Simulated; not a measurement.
# Cl2Na6, PBE0: a self-consistent calculation at fixed positions

Program: an electronic-structure code (development build), plane waves with its own PAW datasets. The cell is a known structure type with other elements put in, at an estimated volume, with no exact symmetry. It was generated, and needn't be a real material.

## Input

Lengths are in Å, energies in eV and positions fractional. Keys for the starting density, mixing and convergence are left out.

```yaml
crystal:
  lattice:
    - [5.2087563, 0.04358259, -0.04285928]
    - [-2.56663455, 4.50651882, -0.00544032]
    - [-0.07566127, -0.05477136, 9.06367124]
  atoms:
    - { symbol: Cl, position: [0.303414, 0.629632, 0.234378] }
    - { symbol: Cl, position: [0.724188, 0.371146, 0.751395] }
    - { symbol: Na, position: [0.982937, 0.012955, 0.288577] }
    - { symbol: Na, position: [0.98314, 0.991672, 0.767656] }
    - { symbol: Na, position: [0.285358, 0.686325, 0.598653] }
    - { symbol: Na, position: [0.692432, 0.306517, 0.068812] }
    - { symbol: Na, position: [0.385182, 0.637817, 0.899333] }
    - { symbol: Na, position: [0.716887, 0.379258, 0.397344] }
kpoints:
  mp_grid: { grid: [3, 3, 1], shift: [0, 0, 0] }
magnetization:
  spin_polarized: false
scf:
  occupations: { method: fermi_dirac }
hamiltonian:
  pseudopotentials: { kind: paw }
  xc: pbe0
basis:
  ecutwfc: 420
```

## Result

The hybrid ran on the mesh above. Its free energy and density were then corrected to a 4×4×2 mesh, by adding the change that a PBE run showed between the two meshes.

- Free energy: -11084.6239 eV per cell, -1385.5780 eV per atom (its zero depends on the PAW datasets)
- Valence electrons: 68
- k-points at the start of the run: 5
- Spin: not polarised

Electrons near each atom are the smooth valence density's integral over a sphere (radii in Å: Cl 1.28, Na 1.40). The spheres may overlap, only waves up to 11 Å⁻¹ are summed, and the values aren't ionic charges.

| Atom | Electrons |
|---|---|
| Cl 1 | 6.19 |
| Cl 2 | 6.21 |
| Na 3 | 8.25 |
| Na 4 | 8.27 |
| Na 5 | 8.23 |
| Na 6 | 8.22 |
| Na 7 | 8.25 |
| Na 8 | 8.22 |

Long-wave Fourier components of the smooth valence density, as its integral over the cell times exp(-iG·r), in electrons:

| h k l | d, Å | Re | Im |
|---|---|---|---|
| 0 0 1 | 9.062 | 0.43 | 1.52 |
| 1 0 0 | 4.547 | 1.14 | 3.95 |
| 0 0 2 | 4.531 | -12.3 | 5.85 |
| 0 1 0 | 4.528 | -7.79 | 0.27 |
| 1 -1 0 | 4.482 | -6.25 | 2.88 |
| 1 0 -1 | 4.098 | -10.1 | 3.12 |
| 0 1 -1 | 4.069 | 6.09 | -2.66 |
| 1 0 1 | 4.032 | -0.71 | 0.71 |
| 0 1 1 | 4.031 | -7.86 | -2.72 |
| 1 -1 -1 | 4.031 | 4.96 | 2.49 |
| 1 -1 1 | 4.005 | -1.80 | 3.83 |
| 1 0 -2 | 3.243 | -9.79 | -1.00 |
| 0 1 -2 | 3.222 | -13.7 | -2.15 |
| 1 -1 -2 | 3.200 | -14.0 | -13.4 |

This state isn't known to be the ground state.
